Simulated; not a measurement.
# Zr5Sn4, r2SCAN: a self-consistent calculation at fixed positions

Program: an electronic-structure code (development build), plane waves with its own PAW datasets. The cell is a known structure type with other elements put in, at an estimated volume. It was generated, and needn't be a real material.

## Input

Lengths are in Å, energies in eV and positions fractional. Keys for the starting density, mixing and convergence are left out.

```yaml
crystal:
  lattice:
    - [0.0, 0.0, 3.550241]
    - [5.071071, -5.071071, 1.775121]
    - [5.071071, 5.071071, -1.775121]
  atoms:
    - { symbol: Zr, position: [0.0, 0.0, 0.0] }
    - { symbol: Sn, position: [0.284, 0.7678, 0.3358] }
    - { symbol: Sn, position: [0.0518, 0.6642, 0.7678] }
    - { symbol: Sn, position: [0.716, 0.2322, 0.6642] }
    - { symbol: Sn, position: [0.9482, 0.3358, 0.2322] }
    - { symbol: Zr, position: [0.3682, 0.9368, 0.6732] }
    - { symbol: Zr, position: [0.305, 0.3268, 0.9368] }
    - { symbol: Zr, position: [0.6318, 0.0632, 0.3268] }
    - { symbol: Zr, position: [0.695, 0.6732, 0.0632] }
kpoints:
  mp_grid: { grid: [5, 3, 3], shift: [0.5, 0.0, 0.0] }
magnetization:
  spin_polarized: false
scf:
  occupations: { method: methfessel_paxton, width: 0.0114 }
  lower_state_search: "off"
hamiltonian:
  pseudopotentials: { kind: paw }
  xc: r2scan
basis:
  ecutwfc: 500
```

## Result

- Free energy: -45126.6279 eV per cell, -5014.0698 eV per atom (its zero depends on the PAW datasets)
- Energy extrapolated to zero smearing: -45126.6278 eV per cell
- Valence electrons: 116
- k-points at the start of the run: 23
- Spin: not polarised

Electrons near each atom are the smooth valence density's integral over a sphere (radii in Å: Zr 1.40, Sn 1.40). The spheres may overlap, only waves up to 11 Å⁻¹ are summed, and the values aren't ionic charges.

| Atom | Electrons |
|---|---|
| Zr 1 | 10.43 |
| Sn 2 | 12.72 |
| Sn 3 | 12.72 |
| Sn 4 | 12.72 |
| Sn 5 | 12.72 |
| Zr 6 | 10.42 |
| Zr 7 | 10.42 |
| Zr 8 | 10.42 |
| Zr 9 | 10.42 |

Long-wave Fourier components of the smooth valence density, as its integral over the cell times exp(-iG·r), in electrons:

| h k l | d, Å | Re | Im |
|---|---|---|---|
| 0 0 1 | 7.172 | 9.96 | 0.00 |
| 0 1 0 | 7.172 | 9.96 | 0.00 |
| 0 1 1 | 5.071 | -9.06 | 0.00 |
| 0 1 -1 | 5.071 | -9.06 | 0.00 |
| 0 0 2 | 3.586 | -18.2 | 0.00 |
| 0 2 0 | 3.586 | -18.2 | 0.00 |
| 1 0 0 | 3.351 | 6.23 | 0.00 |
| 1 0 -1 | 3.351 | 6.24 | 0.00 |
| 1 1 0 | 3.351 | 6.24 | 0.00 |
| 1 1 -1 | 3.351 | 6.23 | 0.00 |
| 0 1 2 | 3.207 | -3.11 | 0.00 |
| 0 1 -2 | 3.207 | 9.50 | 0.00 |
| 0 2 1 | 3.207 | 9.49 | 0.00 |
| 0 2 -1 | 3.207 | -3.11 | 0.00 |

This state isn't known to be the ground state.
